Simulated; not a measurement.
# NaBiCs2Cl6, PBE: a self-consistent calculation at fixed positions

Program: an electronic-structure code (development build), plane waves with its own PAW datasets. The cell is strained, with displaced atoms. It was generated, and needn't be a real material.

## Input

Lengths are in Å, energies in eV and positions fractional. Keys for the starting density, mixing and convergence are left out.

```yaml
crystal:
  lattice:
    - [0.049456, 5.46943, 5.53818]
    - [5.344198, 0.113227, 5.474408]
    - [5.453173, 5.514634, 0.004252]
  atoms:
    - { symbol: Na, position: [0.984679, 0.009697, 0.989746] }
    - { symbol: Bi, position: [0.511857, 0.496409, 0.521137] }
    - { symbol: Cs, position: [0.246766, 0.241444, 0.269966] }
    - { symbol: Cs, position: [0.736497, 0.760309, 0.753312] }
    - { symbol: Cl, position: [0.746137, 0.269181, 0.243839] }
    - { symbol: Cl, position: [0.247951, 0.759463, 0.236896] }
    - { symbol: Cl, position: [0.253475, 0.748192, 0.727637] }
    - { symbol: Cl, position: [0.726981, 0.270361, 0.74257] }
    - { symbol: Cl, position: [0.26685, 0.244902, 0.724104] }
    - { symbol: Cl, position: [0.770369, 0.721036, 0.24531] }
kpoints:
  mp_grid: { grid: [3, 3, 3], shift: [0.0, 0.0, 0.5] }
magnetization:
  spin_polarized: false
scf:
  occupations: { method: fermi_dirac }
  lower_state_search: "off"
hamiltonian:
  pseudopotentials: { kind: paw }
  xc: pbe
basis:
  ecutwfc: 420
```

## Result

- Free energy: -31716.9322 eV per cell, -3171.6932 eV per atom (its zero depends on the PAW datasets)
- Energy extrapolated to zero smearing: -31716.9322 eV per cell
- Valence electrons: 84
- k-points at the start of the run: 14
- Spin: not polarised

Electrons near each atom are the smooth valence density's integral over a sphere (radii in Å: Na 1.40, Bi 1.40, Cs 1.40, Cl 1.28). The spheres may overlap, only waves up to 11 Å⁻¹ are summed, and the values aren't ionic charges.

| Atom | Electrons |
|---|---|
| Na 1 | 8.25 |
| Bi 2 | 12.73 |
| Cs 3 | 6.68 |
| Cs 4 | 6.67 |
| Cl 5 | 6.22 |
| Cl 6 | 6.20 |
| Cl 7 | 6.27 |
| Cl 8 | 6.31 |
| Cl 9 | 6.21 |
| Cl 10 | 6.22 |

Long-wave Fourier components of the smooth valence density, as the integral over the cell of the density times exp(-iG·r), in electrons:

| h k l | d, Å | Re | Im |
|---|---|---|---|
| 1 1 1 | 6.342 | -5.09 | 2.73 |
| 0 0 1 | 6.337 | -6.14 | 1.84 |
| 1 0 0 | 6.264 | -5.67 | 1.47 |
| 0 1 0 | 6.167 | -5.59 | -0.71 |
| 1 1 0 | 5.504 | 18.9 | -1.61 |
| 1 0 1 | 5.433 | 18.6 | -1.76 |
| 0 1 1 | 5.372 | 18.7 | 1.31 |
| 2 1 1 | 3.891 | 16.1 | -1.43 |
| 1 1 2 | 3.877 | 15.9 | -3.31 |
| 1 0 -1 | 3.866 | 16.6 | 4.89 |
| 0 1 -1 | 3.842 | 16.2 | 1.24 |
| 1 2 1 | 3.823 | 16.5 | -3.59 |
| 1 -1 0 | 3.765 | 15.9 | -3.42 |
| 2 1 0 | 3.320 | -1.90 | 1.86 |

This state isn't known to be the ground state.
